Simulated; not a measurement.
# Tl2Ti2P2S10, r2SCAN: a self-consistent calculation at fixed positions

Program: an electronic-structure code (development build), plane waves with its own PAW datasets. The cell is a slab in vacuum. It was generated, and needn't be a real material.

## Input

Lengths are in Å, energies in eV and positions fractional. Keys for the starting density, mixing and convergence are left out.

```yaml
crystal:
  lattice:
    - [9.078958, 0.0, 0.0]
    - [-0.80929, 6.269559, 0.0]
    - [0.0, 0.0, 22.9295551]
  atoms:
    - { symbol: Tl, position: [0.378663, 0.20914, 0.5590144] }
    - { symbol: Tl, position: [0.431759, 0.720292, 0.37070061] }
    - { symbol: Ti, position: [0.845199, 0.438469, 0.548561] }
    - { symbol: Ti, position: [0.969154, 0.485789, 0.38239109] }
    - { symbol: P, position: [0.154061, 0.673413, 0.49530224] }
    - { symbol: P, position: [0.66011, 0.250539, 0.43696911] }
    - { symbol: S, position: [0.071666, 0.35088, 0.48312731] }
    - { symbol: S, position: [0.750125, 0.571735, 0.44938441] }
    - { symbol: S, position: [0.909676, 0.24802, 0.62929939] }
    - { symbol: S, position: [0.666517, 0.587342, 0.60256188] }
    - { symbol: S, position: [0.010909, 0.77724, 0.55839215] }
    - { symbol: S, position: [0.806077, 0.148671, 0.37454841] }
    - { symbol: S, position: [0.692153, 0.106235, 0.51621275] }
    - { symbol: S, position: [0.115827, 0.817085, 0.41696015] }
    - { symbol: S, position: [0.366497, 0.719916, 0.52163378] }
    - { symbol: S, position: [0.451099, 0.204332, 0.40936403] }
kpoints:
  mp_grid: { grid: [2, 3, 1], shift: [0.5, 0.5, 0.0] }
magnetization:
  spin_polarized: false
scf:
  occupations: { method: fermi_dirac, width: 0.0612 }
  lower_state_search: "off"
hamiltonian:
  pseudopotentials: { kind: paw }
  xc: r2scan
efield:
  axis: 3
  dipole_correction: true
basis:
  ecutwfc: 500
```

## Result

- Free energy: -38508.8541 eV per cell, -2406.8034 eV per atom (its zero depends on the PAW datasets)
- Energy extrapolated to zero smearing: -38508.7607 eV per cell
- Valence electrons: 120
- k-points at the start of the run: 3
- Spin: not polarised

Electrons near each atom are the smooth valence density's integral over a sphere (radii in Å: Tl 1.40, Ti 1.40, P 1.39, S 1.32). The spheres may overlap, only waves up to 11 Å⁻¹ are summed, and the values aren't ionic charges.

| Atom | Electrons |
|---|---|
| Tl 1 | 11.11 |
| Tl 2 | 11.11 |
| Ti 3 | 10.97 |
| Ti 4 | 10.63 |
| P 5 | 5.50 |
| P 6 | 5.50 |
| S 7 | 5.40 |
| S 8 | 5.41 |
| S 9 | 5.06 |
| S 10 | 5.09 |
| S 11 | 5.37 |
| S 12 | 5.42 |
| S 13 | 5.42 |
| S 14 | 5.46 |
| S 15 | 5.40 |
| S 16 | 5.45 |

Long-wave Fourier components of the smooth valence density, as its integral over the cell times exp(-iG·r), in electrons:

| h k l | d, Å | Re | Im |
|---|---|---|---|
| 0 0 1 | 22.930 | -102 | -12.4 |
| 0 0 2 | 11.465 | 58.6 | 15.0 |
| 1 0 0 | 9.004 | 5.24 | 9.78 |
| 1 0 1 | 8.381 | -7.77 | -5.39 |
| 1 0 -1 | 8.381 | -1.69 | -9.72 |
| 0 0 3 | 7.643 | -12.2 | -4.98 |
| 1 0 2 | 7.081 | 7.41 | 0.50 |
| 1 0 -2 | 7.081 | -0.59 | 4.11 |
| 0 1 0 | 6.270 | -22.2 | -6.87 |
| 0 1 1 | 6.048 | 26.4 | 8.97 |
| 0 1 -1 | 6.048 | 11.2 | 4.50 |
| 1 0 3 | 5.827 | -4.12 | 1.70 |
| 1 0 -3 | 5.827 | 0.44 | 3.94 |
| 0 0 4 | 5.732 | -16.9 | -11.9 |

This state isn't known to be the ground state.
